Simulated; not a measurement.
# Si2P, revPBE: a self-consistent calculation at fixed positions

Program: an electronic-structure code (development build), plane waves with its own PAW datasets. The cell is a known structure type with other elements put in, at an estimated volume, with no exact symmetry. It was generated, and needn't be a real material.

## Input

Lengths are in Å, energies in eV and positions fractional. Keys for the starting density, mixing and convergence are left out.

```yaml
crystal:
  lattice:
    - [-0.01706605, 3.29561031, 0.01047848]
    - [3.17627401, -0.01697903, 0.01541866]
    - [1.560683, 1.62652161, -3.98359141]
  atoms:
    - { symbol: Si, position: [0.357348, 0.339595, 0.325385] }
    - { symbol: Si, position: [0.670793, 0.655539, 0.664788] }
    - { symbol: P, position: [0.026171, 0.032905, 0.958895] }
kpoints:
  mp_grid: { grid: [6, 6, 5], shift: [0.0, 0.0, 0.5] }
magnetization:
  spin_polarized: false
scf:
  occupations: { method: fermi_dirac }
  lower_state_search: "off"
hamiltonian:
  pseudopotentials: { kind: paw }
  xc: revpbe
basis:
  ecutwfc: 420
```

## Result

- Free energy: -2032.3695 eV per cell, -677.4565 eV per atom (its zero depends on the PAW datasets)
- Energy extrapolated to zero smearing: -2032.3460 eV per cell
- Valence electrons: 13
- k-points at the start of the run: 92
- Spin: not polarised

Electrons near each atom are the smooth valence density's integral over a sphere (radii in Å: Si 1.40, P 1.39). The spheres may overlap, only waves up to 11 Å⁻¹ are summed, and the values aren't ionic charges.

| Atom | Electrons |
|---|---|
| Si 1 | 3.40 |
| Si 2 | 3.48 |
| P 3 | 4.69 |

Long-wave Fourier components of the smooth valence density, as its integral over the cell times exp(-iG·r), in electrons:

| h k l | d, Å | Re | Im |
|---|---|---|---|
| 0 0 1 | 3.996 | 0.83 | 0.66 |
| 1 0 0 | 3.054 | 0.59 | -0.19 |
| 1 0 1 | 3.040 | 0.81 | 0.23 |
| 0 1 0 | 2.961 | 0.56 | -0.37 |
| 0 1 1 | 2.942 | 0.77 | 0.04 |
| 1 -1 0 | 2.299 | 1.29 | -0.03 |
| 1 1 1 | 2.275 | 1.20 | -0.10 |
| 1 0 -1 | 2.078 | 0.51 | -0.19 |
| 1 0 2 | 2.065 | 0.46 | 0.13 |
| 0 1 -1 | 2.051 | 0.42 | -0.17 |
| 0 1 2 | 2.031 | 0.37 | 0.11 |
| 0 0 2 | 1.998 | 0.29 | 0.16 |
| 1 -1 1 | 1.995 | 0.28 | 0.09 |
| 1 -1 -1 | 1.991 | 0.28 | -0.07 |

This state isn't known to be the ground state.
